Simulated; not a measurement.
# Sb2Cd2Br2Se4, a composed functional: a self-consistent calculation at fixed positions

Program: an electronic-structure code (development build), plane waves with its own PAW datasets. The cell is a known structure type with other elements put in, at an estimated volume. It was generated, and needn't be a real material.

## Input

Lengths are in Å, energies in eV and positions fractional. Keys for the starting density, mixing and convergence are left out.

```yaml
crystal:
  lattice:
    - [0.0, 4.07726, 0.0]
    - [6.709692, -2.03863, 0.0]
    - [0.194113, 0.0, -10.018579]
  atoms:
    - { symbol: Sb, position: [0.28673, 0.57346, 0.31185] }
    - { symbol: Sb, position: [0.71327, 0.42654, 0.68815] }
    - { symbol: Cd, position: [0.0, 0.0, 0.0] }
    - { symbol: Cd, position: [0.0, 0.0, 0.5] }
    - { symbol: Br, position: [0.36487, 0.72974, 0.92411] }
    - { symbol: Br, position: [0.63513, 0.27026, 0.07589] }
    - { symbol: Se, position: [0.35424, 0.70848, 0.54971] }
    - { symbol: Se, position: [0.64576, 0.29152, 0.45029] }
    - { symbol: Se, position: [0.91539, 0.83078, 0.25877] }
    - { symbol: Se, position: [0.08461, 0.16922, 0.74123] }
kpoints:
  mp_grid: { grid: [4, 2, 1], shift: [0, 0, 0] }
magnetization:
  spin_polarized: false
scf:
  occupations: { method: fermi_dirac }
hamiltonian:
  pseudopotentials: { kind: paw }
  xc:
    exchange: pbe
    correlation: pbe
    exx: { coeff: 0.218, omega: 0.31 }
basis:
  ecutwfc: 420
```

## Result

The hybrid ran on the mesh above. Its free energy and density were then corrected to a 5×3×2 mesh, by adding the change that a PBE run showed between the two meshes.

- Free energy: -56947.6824 eV per cell, -5694.7682 eV per atom (its zero depends on the PAW datasets)
- Valence electrons: 148
- k-points at the start of the run: 6
- Spin: not polarised

Electrons near each atom are the smooth valence density's integral over a sphere (radii in Å: Sb 1.40, Cd 1.40, Br 1.40, Se 1.40). The spheres may overlap, only waves up to 11 Å⁻¹ are summed, and the values aren't ionic charges.

| Atom | Electrons |
|---|---|
| Sb 1 | 12.92 |
| Sb 2 | 12.92 |
| Cd 3 | 18.52 |
| Cd 4 | 18.63 |
| Br 5 | 6.06 |
| Br 6 | 6.06 |
| Se 7 | 15.06 |
| Se 8 | 15.06 |
| Se 9 | 15.05 |
| Se 10 | 15.05 |

Long-wave Fourier components of the smooth valence density, as its integral over the cell times exp(-iG·r), in electrons:

| h k l | d, Å | Re | Im |
|---|---|---|---|
| 0 0 1 | 10.019 | -30.0 | 0.00 |
| 0 1 0 | 6.708 | 18.0 | 0.00 |
| 0 1 1 | 5.625 | 34.7 | 0.00 |
| 0 1 -1 | 5.525 | -8.09 | 0.00 |
| 0 0 2 | 5.009 | 18.1 | 0.00 |
| 0 1 2 | 4.052 | 25.0 | 0.00 |
| 0 1 -2 | 3.977 | 28.4 | 0.00 |
| 1 0 0 | 3.901 | 27.0 | 0.00 |
| 1 -1 0 | 3.901 | 27.0 | 0.00 |
| 1 0 1 | 3.642 | 12.8 | 0.00 |
| 1 -1 -1 | 3.642 | 12.8 | 0.00 |
| 1 0 -1 | 3.628 | 7.36 | 0.00 |
| 1 -1 1 | 3.628 | 7.36 | 0.00 |
| 0 2 0 | 3.354 | 1.08 | 0.00 |

This state isn't known to be the ground state.
